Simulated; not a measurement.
# F6Cs2MnK, PBE: a self-consistent calculation at fixed positions

Program: an electronic-structure code (development build), plane waves with its own PAW datasets. The cell is strained, with displaced atoms. It was generated, and needn't be a real material.

## Input

Lengths are in Å, energies in eV and positions fractional. Keys for the starting density, mixing and convergence are left out.

```yaml
crystal:
  lattice:
    - [0.018116, 6.005829, 0.001423]
    - [5.918994, 0.018116, -0.005877]
    - [2.972863, 3.01093, -4.443948]
  atoms:
    - { symbol: F, position: [0.212701, 0.224782, 0.562673] }
    - { symbol: F, position: [0.777843, 0.783607, 0.433562] }
    - { symbol: F, position: [0.223833, 0.209159, 0.9921] }
    - { symbol: F, position: [0.210802, 0.790093, 0.995585] }
    - { symbol: F, position: [0.788131, 0.781605, 0.003178] }
    - { symbol: F, position: [0.788741, 0.209303, 0.010974] }
    - { symbol: Cs, position: [0.247826, 0.753853, 0.496518] }
    - { symbol: Cs, position: [0.746149, 0.253139, 0.497415] }
    - { symbol: Mn, position: [0.998996, 0.999776, 0.003077] }
    - { symbol: K, position: [0.502854, 0.508483, 0.999431] }
kpoints:
  mp_grid: { grid: [4, 4, 4], shift: [0.5, 0.0, 0.0] }
magnetization:
  spin_polarized: false
scf:
  occupations: { method: fermi_dirac }
  lower_state_search: "off"
hamiltonian:
  pseudopotentials: { kind: paw }
  xc: pbe
basis:
  ecutwfc: 420
```

## Result

- Free energy: -21636.2757 eV per cell, -2163.6276 eV per atom (its zero depends on the PAW datasets)
- Energy extrapolated to zero smearing: -21636.0905 eV per cell
- Valence electrons: 84
- k-points at the start of the run: 32
- Spin: not polarised

Electrons near each atom are the smooth valence density's integral over a sphere (radii in Å: F 0.96, Cs 1.40, Mn 1.40, K 1.40). The spheres may overlap, only waves up to 11 Å⁻¹ are summed, and the values aren't ionic charges.

| Atom | Electrons |
|---|---|
| F 1 | 6.72 |
| F 2 | 6.73 |
| F 3 | 6.77 |
| F 4 | 6.78 |
| F 5 | 6.77 |
| F 6 | 6.78 |
| Cs 7 | 6.73 |
| Cs 8 | 6.74 |
| Mn 9 | 16.61 |
| K 10 | 7.97 |

Long-wave Fourier components of the smooth valence density, as its integral over the cell times exp(-iG·r), in electrons:

| h k l | d, Å | Re | Im |
|---|---|---|---|
| 1 0 0 | 4.976 | 14.0 | 0.18 |
| 1 0 1 | 4.974 | 15.1 | -0.09 |
| 0 1 1 | 4.930 | 14.5 | 0.19 |
| 0 1 0 | 4.921 | 14.3 | 0.41 |
| 0 0 1 | 4.442 | 22.0 | -0.62 |
| 1 1 1 | 4.229 | 22.3 | -0.83 |
| 1 -1 0 | 4.203 | 22.5 | -0.24 |
| 1 1 2 | 3.064 | 12.9 | -1.33 |
| 1 1 0 | 3.061 | 12.4 | -0.22 |
| 1 -1 -1 | 3.055 | 12.6 | -1.01 |
| 1 -1 1 | 3.050 | 13.0 | -0.66 |
| 2 0 1 | 3.003 | 12.9 | 1.67 |
| 0 2 1 | 2.959 | 12.5 | -1.81 |
| 1 0 -1 | 2.656 | 2.87 | 0.19 |

This state isn't known to be the ground state.
